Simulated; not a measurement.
# Al4I2La4, PBE: a self-consistent calculation at fixed positions

Program: an electronic-structure code (development build), plane waves with its own PAW datasets. The cell matches entry 1535086 of the Crystallography Open Database, at 1.046 times its volume per atom.

## Input

Lengths are in Å, energies in eV and positions fractional. Keys for the starting density, mixing and convergence are left out.

```yaml
crystal:
  lattice:
    - [4.437538, 0.0, 0.0]
    - [-2.218769, 3.843021, 0.0]
    - [0.0, 0.0, 17.869723]
  atoms:
    - { symbol: Al, position: [0.6667, 0.3333, 0.006] }
    - { symbol: Al, position: [0.3334, 0.6667, 0.506] }
    - { symbol: Al, position: [0.6667, 0.3333, 0.494] }
    - { symbol: Al, position: [0.3333, 0.6666, 0.994] }
    - { symbol: I, position: [0.3333, 0.6667, 0.25] }
    - { symbol: I, position: [0.6666, 0.3333, 0.75] }
    - { symbol: La, position: [0.0, 0.0, 0.11982] }
    - { symbol: La, position: [0.0, 0.0, 0.61982] }
    - { symbol: La, position: [0.0, 0.0, 0.38018] }
    - { symbol: La, position: [0.0, 0.0, 0.88018] }
kpoints:
  mp_grid: { grid: [5, 5, 1], shift: [0.0, 0.0, 0.0] }
magnetization:
  spin_polarized: false
scf:
  occupations: { method: fermi_dirac, width: 0.0424 }
  lower_state_search: "off"
hamiltonian:
  pseudopotentials: { kind: paw }
  xc: pbe
basis:
  ecutwfc: 420
```

## Result

- Free energy: -42184.1197 eV per cell, -4218.4120 eV per atom (its zero depends on the PAW datasets)
- Energy extrapolated to zero smearing: -42184.0966 eV per cell
- Valence electrons: 90
- k-points at the start of the run: 13
- Spin: not polarised

Electrons near each atom are the smooth valence density's integral over a sphere (radii in Å: Al 1.40, I 1.40, La 1.40). The spheres may overlap, only waves up to 11 Å⁻¹ are summed, and the values aren't ionic charges.

| Atom | Electrons |
|---|---|
| Al 1 | 2.18 |
| Al 2 | 2.18 |
| Al 3 | 2.18 |
| Al 4 | 2.18 |
| I 5 | 15.13 |
| I 6 | 15.13 |
| La 7 | 8.18 |
| La 8 | 8.18 |
| La 9 | 8.18 |
| La 10 | 8.18 |

Long-wave Fourier components of the smooth valence density, as its integral over the cell times exp(-iG·r), in electrons:

| h k l | d, Å | Re | Im |
|---|---|---|---|
| 0 0 2 | 8.935 | -18.8 | 0.00 |
| 0 0 4 | 4.467 | 5.71 | 0.00 |
| 0 1 0 | 3.843 | 8.08 | 0.00 |
| 1 0 0 | 3.843 | 8.07 | 0.00 |
| 1 -1 0 | 3.843 | 8.06 | 0.00 |
| 0 1 1 | 3.757 | 20.5 | 0.00 |
| 0 1 -1 | 3.757 | -20.5 | 0.00 |
| 1 0 1 | 3.757 | -20.5 | -0.01 |
| 1 0 -1 | 3.757 | 20.5 | 0.01 |
| 1 -1 1 | 3.757 | 20.5 | 0.01 |
| 1 -1 -1 | 3.757 | -20.5 | -0.01 |
| 0 1 2 | 3.530 | 11.0 | 0.00 |
| 0 1 -2 | 3.530 | 11.0 | 0.00 |
| 1 0 2 | 3.530 | 11.0 | 0.00 |

This state isn't known to be the ground state.
